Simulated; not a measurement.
# Ni10Sm2, PBE: a self-consistent calculation at fixed positions

Program: an electronic-structure code (development build), plane waves with its own PAW datasets. The cell is strained, with displaced atoms. It was generated, and needn't be a real material.

## Input

Lengths are in Å, energies in eV and positions fractional. Keys for the starting density, mixing and convergence are left out.

```yaml
crystal:
  lattice:
    - [4.921811, -0.103948, -0.062187]
    - [-2.550927, 4.343763, -0.016011]
    - [-0.100065, -0.08752, 7.921509]
  atoms:
    - { symbol: Ni, position: [0.289905, 0.668899, 0.025437] }
    - { symbol: Ni, position: [0.316165, 0.662018, 0.468377] }
    - { symbol: Ni, position: [0.673963, 0.327369, 0.009521] }
    - { symbol: Ni, position: [0.656791, 0.265059, 0.47766] }
    - { symbol: Sm, position: [0.013248, 0.008253, 0.005129] }
    - { symbol: Sm, position: [0.999685, 0.995546, 0.488003] }
    - { symbol: Ni, position: [0.522397, 0.022084, 0.217818] }
    - { symbol: Ni, position: [0.473758, 0.955594, 0.764537] }
    - { symbol: Ni, position: [0.533327, 0.506201, 0.221749] }
    - { symbol: Ni, position: [0.51071, 0.482559, 0.751175] }
    - { symbol: Ni, position: [0.960911, 0.464573, 0.24227] }
    - { symbol: Ni, position: [0.997577, 0.479614, 0.743569] }
kpoints:
  mp_grid: { grid: [4, 4, 3], shift: [0.5, 0.5, 0.0] }
magnetization:
  spin_polarized: false
scf:
  occupations: { method: fermi_dirac }
  lower_state_search: "off"
hamiltonian:
  pseudopotentials: { kind: paw }
  xc: pbe
basis:
  ecutwfc: 420
```

## Result

- Free energy: -74878.5223 eV per cell, -6239.8769 eV per atom (its zero depends on the PAW datasets)
- Energy extrapolated to zero smearing: -74877.5394 eV per cell
- Valence electrons: 212
- k-points at the start of the run: 24
- Spin: not polarised

Electrons near each atom are the smooth valence density's integral over a sphere (radii in Å: Ni 1.38, Sm 1.40). The spheres may overlap, only waves up to 11 Å⁻¹ are summed, and the values aren't ionic charges.

| Atom | Electrons |
|---|---|
| Ni 1 | 18.10 |
| Ni 2 | 17.74 |
| Ni 3 | 18.33 |
| Ni 4 | 17.86 |
| Sm 5 | 13.79 |
| Sm 6 | 13.77 |
| Ni 7 | 18.42 |
| Ni 8 | 17.76 |
| Ni 9 | 18.03 |
| Ni 10 | 17.63 |
| Ni 11 | 18.39 |
| Ni 12 | 17.79 |

Long-wave Fourier components of the smooth valence density, as its integral over the cell times exp(-iG·r), in electrons:

| h k l | d, Å | Re | Im |
|---|---|---|---|
| 0 0 1 | 7.918 | 8.62 | -10.6 |
| 1 -1 0 | 4.346 | -49.7 | -1.86 |
| 0 1 0 | 4.288 | -32.9 | -7.09 |
| 1 0 0 | 4.190 | -33.9 | 4.45 |
| 0 0 2 | 3.959 | -8.80 | -6.55 |
| 1 -1 -1 | 3.829 | 0.46 | -9.92 |
| 0 1 -1 | 3.807 | -0.04 | -0.51 |
| 1 -1 1 | 3.792 | -2.69 | -0.78 |
| 1 0 -1 | 3.755 | -10.8 | -1.92 |
| 0 1 1 | 3.735 | -7.19 | 2.69 |
| 1 0 1 | 3.653 | 4.10 | 2.02 |
| 1 -1 -2 | 2.943 | 10.7 | 1.54 |
| 0 1 -2 | 2.942 | 24.2 | -3.86 |
| 1 0 -2 | 2.927 | 18.5 | -11.5 |

This state isn't known to be the ground state.
